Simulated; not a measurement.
# P2Ta2, a composed functional: a self-consistent calculation at fixed positions

Program: an electronic-structure code (development build), plane waves with its own PAW datasets. The cell is a crystal's, with a point defect. It was generated, and needn't be a real material.

## Input

Lengths are in Å, energies in eV and positions fractional. Keys for the starting density, mixing and convergence are left out.

```yaml
crystal:
  lattice:
    - [-0.016783, 3.352035, 0.051806]
    - [3.365619, -0.016783, 0.009416]
    - [1.658314, 1.579028, -5.672454]
  atoms:
    - { symbol: P, position: [0.009271, 0.011567, 0.998779] }
    - { symbol: Ta, position: [0.743223, 0.258009, 0.492992] }
    - { symbol: Ta, position: [0.506744, 0.497045, 0.007417] }
    - { symbol: P, position: [0.245575, 0.736357, 0.512255] }
kpoints:
  mp_grid: { grid: [6, 6, 3], shift: [0.0, 0.0, 0.0] }
magnetization:
  spin_polarized: false
scf:
  occupations: { method: fermi_dirac }
  lower_state_search: "off"
hamiltonian:
  pseudopotentials: { kind: paw }
  xc: { exchange: b88, correlation: vwn5 }
basis:
  ecutwfc: 420
```

## Result

- Free energy: -21656.6183 eV per cell, -5414.1546 eV per atom (its zero depends on the PAW datasets)
- Energy extrapolated to zero smearing: -21656.5902 eV per cell
- Valence electrons: 36
- k-points at the start of the run: 56
- Spin: not polarised

Electrons near each atom are the smooth valence density's integral over a sphere (radii in Å: P 1.39, Ta 1.40). The spheres may overlap, only waves up to 11 Å⁻¹ are summed, and the values aren't ionic charges.

| Atom | Electrons |
|---|---|
| P 1 | 5.22 |
| Ta 2 | 11.54 |
| Ta 3 | 11.54 |
| P 4 | 5.22 |

Long-wave Fourier components of the smooth valence density, as its integral over the cell times exp(-iG·r), in electrons:

| h k l | d, Å | Re | Im |
|---|---|---|---|
| 0 0 1 | 5.701 | 0.01 | -0.65 |
| 1 0 0 | 3.242 | -5.36 | 5.27 |
| 0 1 0 | 3.233 | -5.64 | -5.38 |
| 0 1 1 | 3.223 | -4.98 | 5.11 |
| 1 0 1 | 3.188 | -4.25 | -4.45 |
| 0 0 2 | 2.850 | 15.7 | -0.26 |
| 1 0 -1 | 2.553 | -4.22 | -4.21 |
| 0 1 -1 | 2.527 | -3.33 | 3.58 |
| 0 1 2 | 2.512 | -3.74 | -3.70 |
| 1 0 2 | 2.476 | -4.70 | 4.54 |
| 1 -1 0 | 2.387 | 0.02 | -0.68 |
| 1 1 1 | 2.363 | -0.01 | -0.65 |
| 1 -1 -1 | 2.216 | 9.77 | 0.16 |
| 1 1 0 | 2.203 | 9.61 | -0.15 |

This state isn't known to be the ground state.
